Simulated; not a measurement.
# Cu2Bi2S4, a composed functional: a self-consistent calculation at fixed positions

Program: an electronic-structure code (development build), plane waves with its own PAW datasets. The cell is a known structure type with other elements put in, at an estimated volume. It was generated, and needn't be a real material.

## Input

Lengths are in Å, energies in eV and positions fractional. Keys for the starting density, mixing and convergence are left out.

```yaml
crystal:
  lattice:
    - [0.0, 5.750483, 0.0]
    - [5.750483, 0.0, 0.0]
    - [2.875241, 2.875241, -5.631196]
  atoms:
    - { symbol: Cu, position: [0.0, 0.0, 0.0] }
    - { symbol: Cu, position: [0.75, 0.25, 0.5] }
    - { symbol: Bi, position: [0.5, 0.5, 0.0] }
    - { symbol: Bi, position: [0.25, 0.75, 0.5] }
    - { symbol: S, position: [0.375, 0.397, 0.75] }
    - { symbol: S, position: [0.603, 0.125, 0.25] }
    - { symbol: S, position: [0.875, 0.853, 0.75] }
    - { symbol: S, position: [0.147, 0.625, 0.25] }
kpoints:
  mp_grid: { grid: [4, 4, 3], shift: [0.5, 0.5, 0.0] }
magnetization:
  spin_polarized: false
scf:
  occupations: { method: cold, width: 0.1021 }
  lower_state_search: "off"
hamiltonian:
  pseudopotentials: { kind: paw }
  xc: { exchange: rpw86, correlation: lyp }
basis:
  ecutwfc: 420
```

## Result

- Free energy: -41906.6612 eV per cell, -5238.3326 eV per atom (its zero depends on the PAW datasets)
- Energy extrapolated to zero smearing: -41906.6612 eV per cell
- Valence electrons: 92
- k-points at the start of the run: 16
- Spin: not polarised

Electrons near each atom are the smooth valence density's integral over a sphere (radii in Å: Cu 1.40, Bi 1.40, S 1.32). The spheres may overlap, only waves up to 11 Å⁻¹ are summed, and the values aren't ionic charges.

| Atom | Electrons |
|---|---|
| Cu 1 | 18.23 |
| Cu 2 | 18.23 |
| Bi 3 | 13.12 |
| Bi 4 | 13.12 |
| S 5 | 5.58 |
| S 6 | 5.58 |
| S 7 | 5.58 |
| S 8 | 5.58 |

Long-wave Fourier components of the smooth valence density, as the integral over the cell of the density times exp(-iG·r), in electrons:

| h k l | d, Å | Re | Im |
|---|---|---|---|
| 0 1 1 | 5.122 | 4.72 | 4.72 |
| 1 0 1 | 5.122 | 4.72 | -4.72 |
| 0 1 0 | 5.122 | 4.72 | -4.72 |
| 1 0 0 | 5.122 | 4.72 | 4.72 |
| 1 -1 1 | 3.297 | 47.6 | 12.4 |
| 1 -1 -1 | 3.297 | 47.6 | -12.4 |
| 1 1 0 | 3.297 | 47.6 | 12.4 |
| 1 1 2 | 3.297 | 47.6 | -12.4 |
| 0 1 2 | 3.143 | 7.22 | -7.22 |
| 1 0 2 | 3.143 | 7.22 | 7.22 |
| 0 1 -1 | 3.143 | 7.22 | 7.22 |
| 1 0 -1 | 3.143 | 7.22 | -7.22 |
| 0 2 1 | 2.875 | 34.0 | 0.00 |
| 2 0 1 | 2.875 | 34.0 | 0.00 |

This state isn't known to be the ground state.
